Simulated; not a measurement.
# Sn4Cu4La, PBE: a self-consistent calculation at fixed positions

Program: an electronic-structure code (development build), plane waves with its own PAW datasets. The cell is a crystal's, with a point defect. It was generated, and needn't be a real material.

## Input

Lengths are in Å, energies in eV and positions fractional. Keys for the starting density, mixing and convergence are left out.

```yaml
crystal:
  lattice:
    - [4.361592, 0.004958, 0.003456]
    - [0.004958, 4.364622, -0.003599]
    - [0.008136, -0.008473, 10.248947]
  atoms:
    - { symbol: Sn, position: [0.003905, 0.520146, 0.869826] }
    - { symbol: Sn, position: [0.478301, 0.958561, 0.116666] }
    - { symbol: Cu, position: [0.025315, 0.520939, 0.634324] }
    - { symbol: Cu, position: [0.44397, 0.944, 0.363227] }
    - { symbol: La, position: [0.527733, 0.001265, 0.765475] }
    - { symbol: Sn, position: [0.996061, 0.023096, 0.521797] }
    - { symbol: Sn, position: [0.498503, 0.542828, 0.479362] }
    - { symbol: Cu, position: [0.997577, 0.014469, 0.9971] }
    - { symbol: Cu, position: [0.541924, 0.535456, 0.013006] }
kpoints:
  mp_grid: { grid: [4, 4, 2], shift: [0.0, 0.0, 0.5] }
magnetization:
  spin_polarized: false
scf:
  occupations: { method: methfessel_paxton, width: 0.0299 }
  lower_state_search: "off"
hamiltonian:
  pseudopotentials: { kind: paw }
  xc: pbe
basis:
  ecutwfc: 420
```

## Result

- Free energy: -56845.5591 eV per cell, -6316.1732 eV per atom (its zero depends on the PAW datasets)
- Energy extrapolated to zero smearing: -56845.5590 eV per cell
- Valence electrons: 143
- k-points at the start of the run: 16
- Spin: not polarised

Electrons near each atom are the smooth valence density's integral over a sphere (radii in Å: Sn 1.40, Cu 1.40, La 1.40). The spheres may overlap, only waves up to 11 Å⁻¹ are summed, and the values aren't ionic charges.

| Atom | Electrons |
|---|---|
| Sn 1 | 12.59 |
| Sn 2 | 12.62 |
| Cu 3 | 18.92 |
| Cu 4 | 18.90 |
| La 5 | 8.26 |
| Sn 6 | 12.49 |
| Sn 7 | 12.54 |
| Cu 8 | 18.73 |
| Cu 9 | 18.88 |

Long-wave Fourier components of the smooth valence density, as its integral over the cell times exp(-iG·r), in electrons:

| h k l | d, Å | Re | Im |
|---|---|---|---|
| 0 0 1 | 10.249 | 6.22 | 9.40 |
| 0 0 2 | 5.125 | 44.4 | -0.90 |
| 0 1 0 | 4.365 | 5.88 | 15.4 |
| 1 0 0 | 4.362 | -4.87 | -4.18 |
| 0 1 -1 | 4.018 | -2.52 | 25.7 |
| 1 0 1 | 4.016 | -4.99 | 44.4 |
| 0 1 1 | 4.013 | 6.19 | -28.5 |
| 1 0 -1 | 4.011 | 2.60 | -27.3 |
| 0 0 3 | 3.416 | 25.5 | -8.26 |
| 0 1 -2 | 3.325 | -0.24 | -8.96 |
| 1 0 2 | 3.324 | 6.33 | -9.72 |
| 0 1 2 | 3.320 | -5.10 | 13.4 |
| 1 0 -2 | 3.319 | 1.58 | 18.5 |
| 1 1 0 | 3.089 | -1.28 | -17.8 |

This state isn't known to be the ground state.
